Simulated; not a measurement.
# Ir2O4, PBE with spin-orbit coupling: a self-consistent calculation at fixed positions

Program: an electronic-structure code (development build), plane waves with its own PAW datasets. The cell is a known structure type with other elements put in, then strained and with its atoms displaced. It was generated, and needn't be a real material.

## Input

Lengths are in Å, energies in eV and positions fractional. Keys for the starting density, mixing and convergence are left out.

```yaml
crystal:
  lattice:
    - [4.505159, -0.13132, -0.008734]
    - [-0.13132, 4.52778, 0.013887]
    - [-0.006031, 0.009588, 3.124378]
  atoms:
    - { symbol: Ir, position: [0.967757, 0.999581, 0.991677], spin: 1, spin_axis: [-0.00193, 0.00307, 0.99999] }
    - { symbol: Ir, position: [0.501554, 0.535477, 0.519037], spin: 1, spin_axis: [-0.00193, 0.00307, 0.99999] }
    - { symbol: O, position: [0.320181, 0.310173, 0.012639] }
    - { symbol: O, position: [0.17078, 0.794034, 0.450675] }
    - { symbol: O, position: [0.7195, 0.710548, 0.98766] }
    - { symbol: O, position: [0.811631, 0.201154, 0.522914] }
kpoints:
  mp_grid: { grid: [4, 4, 6], shift: [0.0, 0.0, 0.0] }
magnetization:
  noncollinear: true
  spin_orbit: true
scf:
  occupations: { method: methfessel_paxton, width: 0.013 }
hamiltonian:
  pseudopotentials: { kind: paw_fr }
  xc: pbe
total_charge: 2
basis:
  ecutwfc: 420
```

## Result

- Free energy: -26225.2628 eV per cell, -4370.8771 eV per atom (its zero depends on the PAW datasets)
- Energy extrapolated to zero smearing: -26225.2628 eV per cell
- Valence electrons: 56
- k-points at the start of the run: 96
- Spin: spinor wavefunctions, with every site's spin moment under 0.01 μB

Electrons near each atom are the smooth valence density's integral over a sphere (radii in Å: Ir 1.40, O 0.95). The spheres may overlap, only waves up to 11 Å⁻¹ are summed, and the values aren't ionic charges.

| Atom | Electrons |
|---|---|
| Ir 1 | 16.71 |
| Ir 2 | 15.98 |
| O 3 | 5.56 |
| O 4 | 5.58 |
| O 5 | 5.92 |
| O 6 | 5.60 |

Long-wave Fourier components of the smooth valence density, as its integral over the cell times exp(-iG·r), in electrons:

| h k l | d, Å | Re | Im |
|---|---|---|---|
| 0 1 0 | 4.522 | 0.10 | 3.08 |
| 1 0 0 | 4.499 | 0.94 | 3.28 |
| 1 -1 0 | 3.286 | 22.7 | 3.46 |
| 0 0 1 | 3.124 | 0.24 | 0.99 |
| 1 1 0 | 3.101 | 21.0 | 1.76 |
| 0 1 1 | 2.578 | 12.4 | -2.14 |
| 1 0 -1 | 2.571 | 12.7 | 2.41 |
| 0 1 -1 | 2.563 | 10.6 | -0.85 |
| 1 0 1 | 2.562 | 8.26 | 0.73 |
| 1 -1 -1 | 2.272 | 13.1 | -1.95 |
| 0 2 0 | 2.261 | 2.04 | -2.40 |
| 1 -1 1 | 2.256 | 10.4 | 1.14 |
| 2 0 0 | 2.250 | 3.63 | 3.46 |
| 1 1 1 | 2.203 | -10.8 | 4.05 |

This state isn't known to be the ground state.
